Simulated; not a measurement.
# Ti2As4, PBE: a self-consistent calculation at fixed positions

Program: an electronic-structure code (development build), plane waves with its own PAW datasets. The cell is a known structure type with other elements put in, at an estimated volume. It was generated, and needn't be a real material.

## Input

Lengths are in Å, energies in eV and positions fractional. Keys for the starting density, mixing and convergence are left out.

```yaml
crystal:
  lattice:
    - [0.0, 3.262729, 0.0]
    - [4.482297, -1.631364, 0.0]
    - [-0.742093, 1.631364, -6.651349]
  atoms:
    - { symbol: Ti, position: [0.8452, 0.3922, 0.7018] }
    - { symbol: Ti, position: [0.1548, 0.6078, 0.2982] }
    - { symbol: As, position: [0.1665, 0.2568, 0.9688] }
    - { symbol: As, position: [0.8785, 0.7432, 0.0312] }
    - { symbol: As, position: [0.5933, 0.8021, 0.6067] }
    - { symbol: As, position: [0.3979, 0.1979, 0.3933] }
kpoints:
  mp_grid: { grid: [6, 4, 3], shift: [0.5, 0.5, 0.0] }
magnetization:
  spin_polarized: false
scf:
  occupations: { method: fermi_dirac }
  lower_state_search: "off"
hamiltonian:
  pseudopotentials: { kind: paw }
  xc: pbe
basis:
  ecutwfc: 420
```

## Result

- Free energy: -24426.7296 eV per cell, -4071.1216 eV per atom (its zero depends on the PAW datasets)
- Energy extrapolated to zero smearing: -24426.6650 eV per cell
- Valence electrons: 84
- k-points at the start of the run: 36
- Spin: not polarised

Electrons near each atom are the smooth valence density's integral over a sphere (radii in Å: Ti 1.40, As 1.40). The spheres may overlap, only waves up to 11 Å⁻¹ are summed, and the values aren't ionic charges.

| Atom | Electrons |
|---|---|
| Ti 1 | 11.26 |
| Ti 2 | 11.26 |
| As 3 | 14.34 |
| As 4 | 14.34 |
| As 5 | 14.24 |
| As 6 | 14.24 |

Long-wave Fourier components of the smooth valence density, as its integral over the cell times exp(-iG·r), in electrons:

| h k l | d, Å | Re | Im |
|---|---|---|---|
| 0 0 1 | 6.651 | -1.01 | 0.00 |
| 0 1 0 | 4.455 | -7.75 | 0.00 |
| 0 1 -1 | 3.907 | -4.09 | 0.00 |
| 0 1 1 | 3.525 | -1.55 | 0.00 |
| 0 0 2 | 3.326 | 11.6 | 0.00 |
| 1 0 0 | 3.011 | 4.10 | -2.21 |
| 1 -1 1 | 3.011 | 4.10 | -2.21 |
| 1 0 1 | 2.961 | 6.73 | -1.98 |
| 1 -1 0 | 2.961 | 6.72 | -1.98 |
| 0 1 -2 | 2.819 | -10.7 | 0.00 |
| 1 0 -1 | 2.567 | 33.9 | -0.63 |
| 1 -1 2 | 2.567 | 33.9 | -0.63 |
| 0 1 2 | 2.534 | 27.3 | 0.00 |
| 1 -1 -1 | 2.477 | 21.6 | -1.98 |

This state isn't known to be the ground state.
